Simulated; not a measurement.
# Ti2Sr2Ir4, PBE: a self-consistent calculation at fixed positions

Program: an electronic-structure code (development build), plane waves with its own PAW datasets. The cell is a known structure type with other elements put in, at an estimated volume. It was generated, and needn't be a real material.

## Input

Lengths are in Å, energies in eV and positions fractional. Keys for the starting density, mixing and convergence are left out.

```yaml
crystal:
  lattice:
    - [0.0, 3.993775, 0.0]
    - [3.993775, 0.0, 0.0]
    - [1.996887, 1.996887, -10.084718]
  atoms:
    - { symbol: Ti, position: [0.75, 0.25, 0.5], spin: 1, spin_axis: [0.19068, 0.19068, -0.96296] }
    - { symbol: Ti, position: [0.25, 0.75, 0.5], spin: -1, spin_axis: [0.19068, 0.19068, -0.96296] }
    - { symbol: Sr, position: [0.1143, 0.1143, 0.7714] }
    - { symbol: Sr, position: [0.8857, 0.8857, 0.2286] }
    - { symbol: Ir, position: [0.3265, 0.3265, 0.347], spin: 1, spin_axis: [0.19068, 0.19068, -0.96296] }
    - { symbol: Ir, position: [0.6735, 0.6735, 0.653], spin: -1, spin_axis: [0.19068, 0.19068, -0.96296] }
    - { symbol: Ir, position: [0.5, 0.0, 0.0], spin: 1, spin_axis: [0.19068, 0.19068, -0.96296] }
    - { symbol: Ir, position: [0.0, 0.5, 0.0], spin: -1, spin_axis: [0.19068, 0.19068, -0.96296] }
kpoints:
  mp_grid: { grid: [5, 5, 2], shift: [0.5, 0.5, 0.0] }
magnetization:
  noncollinear: true
  spin_orbit: false
scf:
  occupations: { method: fermi_dirac }
hamiltonian:
  pseudopotentials: { kind: paw }
  xc: pbe
basis:
  ecutwfc: 420
```

## Result

- Free energy: -59828.4963 eV per cell, -7478.5620 eV per atom (its zero depends on the PAW datasets)
- Energy extrapolated to zero smearing: -59828.3370 eV per cell
- Valence electrons: 112
- k-points at the start of the run: 26
- Spin: spinor wavefunctions
- Total spin moment of the cell: about (-0.1, -0.1, 0.6) μB

Electrons near each atom are the smooth valence density's integral over a sphere (radii in Å: Ti 1.40, Sr 1.40, Ir 1.40). The spheres may overlap, only waves up to 11 Å⁻¹ are summed, and the values aren't ionic charges. The spin moments are the program's own, under a smooth weight round each atom that overlaps its neighbours', so an atom can show some of a neighbour's spin and they needn't add up to the total.

| Atom | Electrons | Spin moment (x, y, z), μB |
|---|---|---|
| Ti 1 | 11.34 | 0.00, 0.00, -0.02 |
| Ti 2 | 11.34 | 0.00, 0.00, -0.01 |
| Sr 3 | 8.27 | 0.00, 0.00, 0.00 |
| Sr 4 | 8.27 | 0.00, 0.00, 0.00 |
| Ir 5 | 16.14 | 0.00, 0.00, 0.00 |
| Ir 6 | 16.14 | 0.00, 0.00, 0.00 |
| Ir 7 | 15.73 | -0.06, -0.06, 0.28 |
| Ir 8 | 15.73 | -0.06, -0.06, 0.28 |

Long-wave Fourier components of the smooth valence density, as its integral over the cell times exp(-iG·r), in electrons:

| h k l | d, Å | Re | Im |
|---|---|---|---|
| 0 0 1 | 10.085 | -6.39 | 0.00 |
| 0 0 2 | 5.042 | 23.9 | 0.00 |
| 0 1 0 | 3.918 | -2.15 | 0.00 |
| 0 1 1 | 3.918 | -2.15 | 0.00 |
| 1 0 0 | 3.918 | -2.15 | 0.00 |
| 1 0 1 | 3.918 | -2.15 | 0.00 |
| 0 1 2 | 3.434 | 16.3 | 0.00 |
| 1 0 2 | 3.434 | 16.3 | 0.00 |
| 0 1 -1 | 3.434 | 16.3 | 0.00 |
| 1 0 -1 | 3.434 | 16.3 | 0.00 |
| 0 0 3 | 3.362 | 23.2 | 0.00 |
| 0 1 3 | 2.838 | -20.7 | 0.00 |
| 0 1 -2 | 2.838 | -20.7 | 0.00 |
| 1 0 3 | 2.838 | -20.7 | 0.00 |

This state isn't known to be the ground state.
